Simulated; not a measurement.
# Ho12Co4, PBE: a self-consistent calculation at fixed positions

Program: an electronic-structure code (development build), plane waves with its own PAW datasets. The cell is disordered. It was generated, and needn't be a real material.

## Input

Lengths are in Å, energies in eV and positions fractional. Keys for the starting density, mixing and convergence are left out.

```yaml
crystal:
  lattice:
    - [7.449539, -1.744517, -0.452268]
    - [0.158933, 7.030785, 1.664855]
    - [-1.700636, 0.855047, 7.800299]
  atoms:
    - { symbol: Ho, position: [0.346123, 0.35462, 0.011698] }
    - { symbol: Ho, position: [0.885793, 0.923954, 0.532582] }
    - { symbol: Ho, position: [0.720439, 0.05241, 0.077416] }
    - { symbol: Ho, position: [0.913123, 0.357491, 0.289916] }
    - { symbol: Ho, position: [0.121382, 0.962226, 0.220559] }
    - { symbol: Ho, position: [0.909066, 0.719197, 0.95185] }
    - { symbol: Ho, position: [0.700399, 0.482394, 0.679943] }
    - { symbol: Ho, position: [0.327933, 0.117894, 0.547707] }
    - { symbol: Ho, position: [0.329713, 0.651554, 0.540646] }
    - { symbol: Ho, position: [0.620103, 0.608203, 0.259471] }
    - { symbol: Ho, position: [0.973399, 0.175443, 0.806446] }
    - { symbol: Ho, position: [0.307256, 0.920238, 0.9442] }
    - { symbol: Co, position: [0.67969, 0.201351, 0.512051] }
    - { symbol: Co, position: [0.261876, 0.484931, 0.261083] }
    - { symbol: Co, position: [0.076495, 0.612549, 0.735656] }
    - { symbol: Co, position: [0.537817, 0.717205, 0.886676] }
kpoints:
  mp_grid: { grid: [3, 3, 3], shift: [0.0, 0.0, 0.5] }
magnetization:
  spin_polarized: false
scf:
  occupations: { method: fermi_dirac }
  lower_state_search: "off"
hamiltonian:
  pseudopotentials: { kind: paw }
  xc: pbe
basis:
  ecutwfc: 420
```

## Result

- Free energy: -156303.3731 eV per cell, -9768.9608 eV per atom (its zero depends on the PAW datasets)
- Energy extrapolated to zero smearing: -156299.6134 eV per cell
- Valence electrons: 320
- k-points at the start of the run: 14
- Spin: not polarised

Electrons near each atom are the smooth valence density's integral over a sphere (radii in Å: Ho 1.40, Co 1.39). The spheres may overlap, only waves up to 11 Å⁻¹ are summed, and the values aren't ionic charges.

| Atom | Electrons |
|---|---|
| Ho 1 | 19.05 |
| Ho 2 | 19.14 |
| Ho 3 | 19.12 |
| Ho 4 | 19.11 |
| Ho 5 | 19.18 |
| Ho 6 | 19.19 |
| Ho 7 | 19.13 |
| Ho 8 | 19.02 |
| Ho 9 | 19.03 |
| Ho 10 | 19.13 |
| Ho 11 | 19.18 |
| Ho 12 | 19.14 |
| Co 13 | 16.54 |
| Co 14 | 16.49 |
| Co 15 | 16.47 |
| Co 16 | 16.48 |

Long-wave Fourier components of the smooth valence density, as its integral over the cell times exp(-iG·r), in electrons:

| h k l | d, Å | Re | Im |
|---|---|---|---|
| 0 0 1 | 7.384 | 6.45 | 6.83 |
| 1 0 0 | 7.275 | 11.1 | 0.50 |
| 0 1 0 | 6.779 | -5.84 | 9.81 |
| 1 0 -1 | 5.930 | 5.14 | -12.4 |
| 0 1 1 | 5.878 | -5.55 | 22.3 |
| 1 -1 -1 | 5.453 | 0.73 | 20.1 |
| 1 -1 0 | 5.327 | 14.6 | 4.16 |
| 1 0 1 | 4.661 | -4.20 | -3.52 |
| 1 1 0 | 4.660 | 31.6 | -6.91 |
| 0 1 -1 | 4.417 | 23.7 | 15.8 |
| 1 1 1 | 4.015 | -20.4 | -9.54 |
| 1 1 -1 | 3.870 | -28.9 | 2.29 |
| 1 -1 -2 | 3.816 | 18.3 | -9.57 |
| 0 1 2 | 3.706 | 43.3 | -7.23 |

This state isn't known to be the ground state.
